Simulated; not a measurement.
# Au2I6Cs2, a composed functional: a self-consistent calculation at fixed positions

Program: an electronic-structure code (development build), plane waves with its own PAW datasets. The cell is strained, with displaced atoms. It was generated, and needn't be a real material.

## Input

Lengths are in Å, energies in eV and positions fractional. Keys for the starting density, mixing and convergence are left out.

```yaml
crystal:
  lattice:
    - [0.135377, 7.970489, -0.101913]
    - [8.398472, 0.135377, 0.05001]
    - [4.230425, 4.127313, -6.006075]
  atoms:
    - { symbol: Au, position: [0.012898, 0.972657, 0.014493] }
    - { symbol: Au, position: [0.498594, 0.530568, 0.947315] }
    - { symbol: I, position: [0.199464, 0.208974, 0.020626] }
    - { symbol: I, position: [0.213314, 0.759832, 0.020598] }
    - { symbol: I, position: [0.796153, 0.785843, 0.965128] }
    - { symbol: I, position: [0.78291, 0.24549, 0.975053] }
    - { symbol: I, position: [0.699853, 0.737698, 0.559712] }
    - { symbol: I, position: [0.276971, 0.301346, 0.422958] }
    - { symbol: Cs, position: [0.736914, 0.24514, 0.525545] }
    - { symbol: Cs, position: [0.265157, 0.762659, 0.481599] }
kpoints:
  mp_grid: { grid: [3, 3, 3], shift: [0.0, 0.5, 0.0] }
magnetization:
  spin_polarized: false
scf:
  occupations: { method: fermi_dirac }
  lower_state_search: "off"
hamiltonian:
  pseudopotentials: { kind: paw }
  xc: { exchange: r2scan, correlation: pbesol }
basis:
  ecutwfc: 500
```

## Result

- Free energy: -82980.4663 eV per cell, -8298.0466 eV per atom (its zero depends on the PAW datasets)
- Energy extrapolated to zero smearing: -82980.4638 eV per cell
- Valence electrons: 158
- k-points at the start of the run: 14
- Spin: not polarised

Electrons near each atom are the smooth valence density's integral over a sphere (radii in Å: Au 1.40, I 1.40, Cs 1.40). The spheres may overlap, only waves up to 11 Å⁻¹ are summed, and the values aren't ionic charges.

| Atom | Electrons |
|---|---|
| Au 1 | 18.05 |
| Au 2 | 17.97 |
| I 3 | 15.15 |
| I 4 | 15.28 |
| I 5 | 15.11 |
| I 6 | 15.09 |
| I 7 | 15.32 |
| I 8 | 15.10 |
| Cs 9 | 6.68 |
| Cs 10 | 6.68 |

Long-wave Fourier components of the smooth valence density, as the integral over the cell of the density times exp(-iG·r), in electrons:

| h k l | d, Å | Re | Im |
|---|---|---|---|
| 0 1 0 | 6.912 | 3.42 | 6.91 |
| 0 1 1 | 6.830 | 2.02 | -0.46 |
| 1 0 1 | 6.708 | 0.54 | -8.86 |
| 1 0 0 | 6.552 | 6.98 | -1.82 |
| 0 0 1 | 5.978 | 50.5 | 4.41 |
| 1 1 1 | 5.877 | 51.2 | 1.48 |
| 1 -1 0 | 5.684 | 48.5 | 3.70 |
| 1 1 2 | 4.212 | 14.2 | 0.88 |
| 0 2 1 | 4.197 | 14.3 | -4.06 |
| 1 -1 1 | 4.176 | 12.9 | -3.42 |
| 1 1 0 | 4.170 | 18.6 | -1.29 |
| 1 -1 -1 | 4.065 | 16.7 | -8.48 |
| 2 0 1 | 3.983 | 14.3 | 3.40 |
| 0 1 -1 | 3.618 | 20.4 | 7.62 |

This state isn't known to be the ground state.
